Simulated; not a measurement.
# FCrS2, PBE0: a self-consistent calculation at fixed positions

Program: an electronic-structure code (development build), plane waves with its own PAW datasets. The cell is a known structure type with other elements put in, at an estimated volume. It was generated, and needn't be a real material.

## Input

Lengths are in Å, energies in eV and positions fractional. Keys for the starting density, mixing and convergence are left out.

```yaml
crystal:
  lattice:
    - [1.67853667, 2.90731129, 0.0]
    - [-1.67853667, 2.90731129, 0.0]
    - [0.0, -1.93820421, 6.13662529]
  atoms:
    - { symbol: F, position: [0.5, 0.5, 0.5] }
    - { symbol: Cr, position: [0.0, 0.0, 0.0], spin: 3.0 }
    - { symbol: S, position: [0.2662, 0.2662, 0.7986] }
    - { symbol: S, position: [0.7338, 0.7338, 0.2014] }
kpoints:
  mp_grid: { grid: [4, 4, 2], shift: [0, 0, 0] }
magnetization:
  spin_polarized: true
scf:
  occupations: { method: fermi_dirac }
hamiltonian:
  pseudopotentials: { kind: paw }
  xc: pbe0
basis:
  ecutwfc: 420
```

## Result

The hybrid ran on the mesh above. Its free energy and density were then corrected to a 6×6×3 mesh, by adding the change that a PBE run showed between the two meshes.

- Free energy: -5989.0435 eV per cell, -1497.2609 eV per atom (its zero depends on the PAW datasets)
- Valence electrons: 33
- k-points at the start of the run: 14
- Spin: collinear
- Total spin moment of the cell: about 1.0 μB

Electrons near each atom are the smooth valence density's integral over a sphere (radii in Å: F 0.96, Cr 1.40, S 1.32). The spheres may overlap, only waves up to 11 Å⁻¹ are summed, and the values aren't ionic charges. The spin moments are the program's own, from other spheres that don't overlap.

| Atom | Electrons | Spin moment, μB |
|---|---|---|
| F 1 | 6.58 | -0.36 |
| Cr 2 | 13.89 | 2.51 |
| S 3 | 5.30 | -0.54 |
| S 4 | 5.30 | -0.54 |

Long-wave Fourier components of the smooth valence density, as its integral over the cell times exp(-iG·r), in electrons:

| h k l | d, Å | Re | Im |
|---|---|---|---|
| 0 0 1 | 6.137 | 8.64 | 0.00 |
| 0 0 2 | 3.068 | 10.9 | 0.00 |
| 0 1 0 | 2.872 | 3.20 | 0.00 |
| 1 1 -1 | 2.872 | 3.19 | 0.00 |
| 1 0 0 | 2.872 | 3.20 | 0.00 |
| 1 1 0 | 2.772 | 9.81 | 0.00 |
| 0 1 -1 | 2.772 | 9.82 | 0.00 |
| 1 0 -1 | 2.772 | 9.82 | 0.00 |
| 0 1 1 | 2.458 | 15.8 | 0.00 |
| 1 1 -2 | 2.458 | 15.8 | 0.00 |
| 1 0 1 | 2.458 | 15.8 | 0.00 |
| 0 1 -2 | 2.282 | 1.53 | 0.00 |
| 1 1 1 | 2.282 | 1.53 | 0.00 |
| 1 0 -2 | 2.282 | 1.53 | 0.00 |

This state isn't known to be the ground state. A hybrid can settle in a wrong state on a partly filled d or f shell, so these values are doubtful.
